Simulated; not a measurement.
# NiCoO2, r2SCAN with spin-orbit coupling: a self-consistent calculation at fixed positions

Program: an electronic-structure code (development build), plane waves with its own PAW datasets. The cell is a known structure type with other elements put in, then strained and with its atoms displaced. It was generated, and needn't be a real material.

## Input

Lengths are in Å, energies in eV and positions fractional. Keys for the starting density, mixing and convergence are left out.

```yaml
crystal:
  lattice:
    - [0.745361, -2.613866, 0.022573]
    - [5.141224, 2.461731, 0.087358]
    - [-0.662737, 1.227929, 2.257166]
  atoms:
    - { symbol: Ni, position: [0.024624, 0.943882, 0.979155], spin: 2, spin_axis: [-0.24975, 0.46273, 0.85059] }
    - { symbol: Co, position: [0.988644, 0.478132, 0.497581], spin: 3, spin_axis: [-0.24975, 0.46273, 0.85059] }
    - { symbol: O, position: [0.272699, 0.368417, 0.082244] }
    - { symbol: O, position: [0.849999, 0.670448, 0.855374] }
kpoints:
  mp_grid: { grid: [8, 3, 8], shift: [0.5, 0.0, 0.5] }
magnetization:
  noncollinear: true
  spin_orbit: true
scf:
  occupations: { method: fermi_dirac, width: 0.0148 }
hamiltonian:
  pseudopotentials: { kind: paw_fr }
  xc: r2scan
basis:
  ecutwfc: 500
```

## Result

- Free energy: -12105.1475 eV per cell, -3026.2869 eV per atom (its zero depends on the PAW datasets)
- Energy extrapolated to zero smearing: -12105.1467 eV per cell
- Valence electrons: 47
- k-points at the start of the run: 192
- Spin: spinor wavefunctions
- Total spin moment of the cell: about (-0.2, 0.5, 0.8) μB

Electrons near each atom are the smooth valence density's integral over a sphere (radii in Å: Ni 1.38, Co 1.39, O 0.95). The spheres may overlap, only waves up to 11 Å⁻¹ are summed, and the values aren't ionic charges. The spin moments are the program's own, under a smooth weight round each atom that overlaps its neighbours', so an atom can show some of a neighbour's spin and they needn't add up to the total.

| Atom | Electrons | Spin moment (x, y, z), μB |
|---|---|---|
| Ni 1 | 18.73 | -0.18, 0.33, 0.61 |
| Co 2 | 20.56 | -0.05, 0.10, 0.18 |
| O 3 | 6.20 | -0.02, 0.04, 0.08 |
| O 4 | 6.22 | -0.06, 0.12, 0.21 |

Long-wave Fourier components of the smooth valence density, as its integral over the cell times exp(-iG·r), in electrons:

| h k l | d, Å | Re | Im |
|---|---|---|---|
| 0 1 0 | 5.583 | -6.10 | 4.35 |
| 0 2 0 | 2.792 | 18.9 | 12.5 |
| 1 0 -1 | 2.321 | 5.41 | -7.19 |
| 1 0 0 | 2.296 | 23.7 | -1.67 |
| 1 -1 0 | 2.292 | 3.92 | -6.13 |
| 0 0 1 | 2.273 | 6.03 | 2.39 |
| 1 -1 -1 | 2.213 | 19.4 | -7.58 |
| 0 1 -1 | 2.195 | 21.8 | 3.52 |
| 1 1 -1 | 2.080 | 15.8 | 6.64 |
| 0 1 1 | 2.026 | 13.0 | 5.99 |
| 1 1 0 | 1.987 | -4.06 | 2.86 |
| 1 -2 0 | 1.980 | 10.2 | -8.98 |
| 0 2 -1 | 1.871 | -4.81 | 5.16 |
| 1 -2 -1 | 1.867 | -7.65 | -4.88 |

This state isn't known to be the ground state.
